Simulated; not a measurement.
# Ca2O10RbMo3, PBE: a self-consistent calculation at fixed positions

Program: an electronic-structure code (development build), plane waves with its own PAW datasets. The cell is a known structure type with other elements put in, at an estimated volume. It was generated, and needn't be a real material.

## Input

Lengths are in Å, energies in eV and positions fractional. Keys for the starting density, mixing and convergence are left out.

```yaml
crystal:
  lattice:
    - [3.807032, 0.0, 0.0]
    - [0.0, 3.807032, 0.0]
    - [0.0, 0.0, 14.847948]
  atoms:
    - { symbol: Ca, position: [0.5, 0.5, 0.146] }
    - { symbol: Ca, position: [0.5, 0.5, 0.854] }
    - { symbol: O, position: [0.0, 0.0, 0.404] }
    - { symbol: O, position: [0.0, 0.0, 0.596] }
    - { symbol: O, position: [0.0, 0.5, 0.264] }
    - { symbol: O, position: [0.5, 0.0, 0.264] }
    - { symbol: O, position: [0.0, 0.5, 0.736] }
    - { symbol: O, position: [0.5, 0.0, 0.736] }
    - { symbol: O, position: [0.0, 0.5, 0.0] }
    - { symbol: O, position: [0.5, 0.0, 0.0] }
    - { symbol: O, position: [0.0, 0.0, 0.122] }
    - { symbol: O, position: [0.0, 0.0, 0.878] }
    - { symbol: Rb, position: [0.5, 0.5, 0.5] }
    - { symbol: Mo, position: [0.0, 0.0, 0.0] }
    - { symbol: Mo, position: [0.0, 0.0, 0.2835] }
    - { symbol: Mo, position: [0.0, 0.0, 0.7165] }
kpoints:
  mp_grid: { grid: [5, 5, 2], shift: [0.5, 0.5, 0.0] }
magnetization:
  spin_polarized: false
scf:
  occupations: { method: fermi_dirac }
  lower_state_search: "off"
hamiltonian:
  pseudopotentials: { kind: paw }
  xc: pbe
basis:
  ecutwfc: 420
```

## Result

- Free energy: -27453.9387 eV per cell, -1715.8712 eV per atom (its zero depends on the PAW datasets)
- Energy extrapolated to zero smearing: -27453.8128 eV per cell
- Valence electrons: 131
- k-points at the start of the run: 12
- Spin: not polarised

Electrons near each atom are the smooth valence density's integral over a sphere (radii in Å: Ca 1.40, O 0.95, Rb 1.40, Mo 1.40). The spheres may overlap, only waves up to 11 Å⁻¹ are summed, and the values aren't ionic charges.

| Atom | Electrons |
|---|---|
| Ca 1 | 8.37 |
| Ca 2 | 8.37 |
| O 3 | 5.67 |
| O 4 | 5.67 |
| O 5 | 5.81 |
| O 6 | 5.81 |
| O 7 | 5.81 |
| O 8 | 5.81 |
| O 9 | 5.84 |
| O 10 | 5.84 |
| O 11 | 5.79 |
| O 12 | 5.79 |
| Rb 13 | 7.46 |
| Mo 14 | 14.45 |
| Mo 15 | 13.76 |
| Mo 16 | 13.76 |

Long-wave Fourier components of the smooth valence density, as its integral over the cell times exp(-iG·r), in electrons:

| h k l | d, Å | Re | Im |
|---|---|---|---|
| 0 0 1 | 14.848 | 19.5 | 0.00 |
| 0 0 2 | 7.424 | -13.7 | 0.00 |
| 0 0 3 | 4.949 | 14.8 | 0.00 |
| 0 1 0 | 3.807 | 29.4 | 0.00 |
| 1 0 0 | 3.807 | 29.4 | 0.00 |
| 0 0 4 | 3.712 | 26.5 | 0.00 |
| 0 1 1 | 3.688 | 1.58 | 0.00 |
| 0 1 -1 | 3.688 | 1.58 | 0.00 |
| 1 0 1 | 3.688 | 1.58 | 0.00 |
| 1 0 -1 | 3.688 | 1.58 | 0.00 |
| 0 1 2 | 3.388 | -4.65 | 0.00 |
| 0 1 -2 | 3.388 | -4.65 | 0.00 |
| 1 0 2 | 3.388 | -4.65 | 0.00 |
| 1 0 -2 | 3.388 | -4.65 | 0.00 |

This state isn't known to be the ground state.
